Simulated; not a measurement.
# Co2ScSn, PBE: a self-consistent calculation at fixed positions

Program: an electronic-structure code (development build), plane waves with its own PAW datasets. The cell is strained, with displaced atoms. It was generated, and needn't be a real material.

## Input

Lengths are in Å, energies in eV and positions fractional. Keys for the starting density, mixing and convergence are left out.

```yaml
crystal:
  lattice:
    - [-0.076714, 3.14083, 3.037657]
    - [3.035833, 0.057481, 2.903462]
    - [3.15386, 3.124662, -0.060546]
  atoms:
    - { symbol: Co, position: [0.274423, 0.27376, 0.242138] }
    - { symbol: Co, position: [0.77964, 0.747275, 0.770324] }
    - { symbol: Sc, position: [0.518369, 0.526007, 0.49596] }
    - { symbol: Sn, position: [0.028146, 0.996581, 0.968344] }
kpoints:
  mp_grid: { grid: [5, 5, 5], shift: [0.5, 0.0, 0.5] }
magnetization:
  spin_polarized: false
scf:
  occupations: { method: gaussian, width: 0.0405 }
  lower_state_search: "off"
hamiltonian:
  pseudopotentials: { kind: paw }
  xc: pbe
basis:
  ecutwfc: 420
```

## Result

- Free energy: -18413.4029 eV per cell, -4603.3507 eV per atom (its zero depends on the PAW datasets)
- Energy extrapolated to zero smearing: -18413.4013 eV per cell
- Valence electrons: 59
- k-points at the start of the run: 63
- Spin: not polarised

Electrons near each atom are the smooth valence density's integral over a sphere (radii in Å: Co 1.39, Sc 1.40, Sn 1.40). The spheres may overlap, only waves up to 11 Å⁻¹ are summed, and the values aren't ionic charges.

| Atom | Electrons |
|---|---|
| Co 1 | 16.84 |
| Co 2 | 16.86 |
| Sc 3 | 9.90 |
| Sn 4 | 12.61 |

Long-wave Fourier components of the smooth valence density, as the integral over the cell of the density times exp(-iG·r), in electrons:

| h k l | d, Å | Re | Im |
|---|---|---|---|
| 1 0 0 | 3.642 | 2.44 | -0.90 |
| 0 0 1 | 3.614 | 4.34 | 1.58 |
| 1 1 1 | 3.520 | 1.68 | 2.38 |
| 0 1 0 | 3.433 | -0.16 | 1.51 |
| 0 1 1 | 3.128 | -10.9 | 3.68 |
| 1 0 1 | 3.103 | -10.1 | 4.93 |
| 1 1 0 | 2.996 | -10.4 | 2.90 |
| 1 0 -1 | 2.236 | 31.0 | -5.58 |
| 1 1 2 | 2.219 | 30.0 | -6.03 |
| 1 -1 0 | 2.187 | 30.6 | -3.05 |
| 2 1 1 | 2.182 | 28.6 | -11.3 |
| 0 1 -1 | 2.129 | 29.7 | -2.35 |
| 1 2 1 | 2.098 | 28.2 | -8.05 |
| 0 1 2 | 1.915 | -1.01 | 2.69 |

This state isn't known to be the ground state. Spin polarisation was switched off, and a magnetic state may lie much lower.
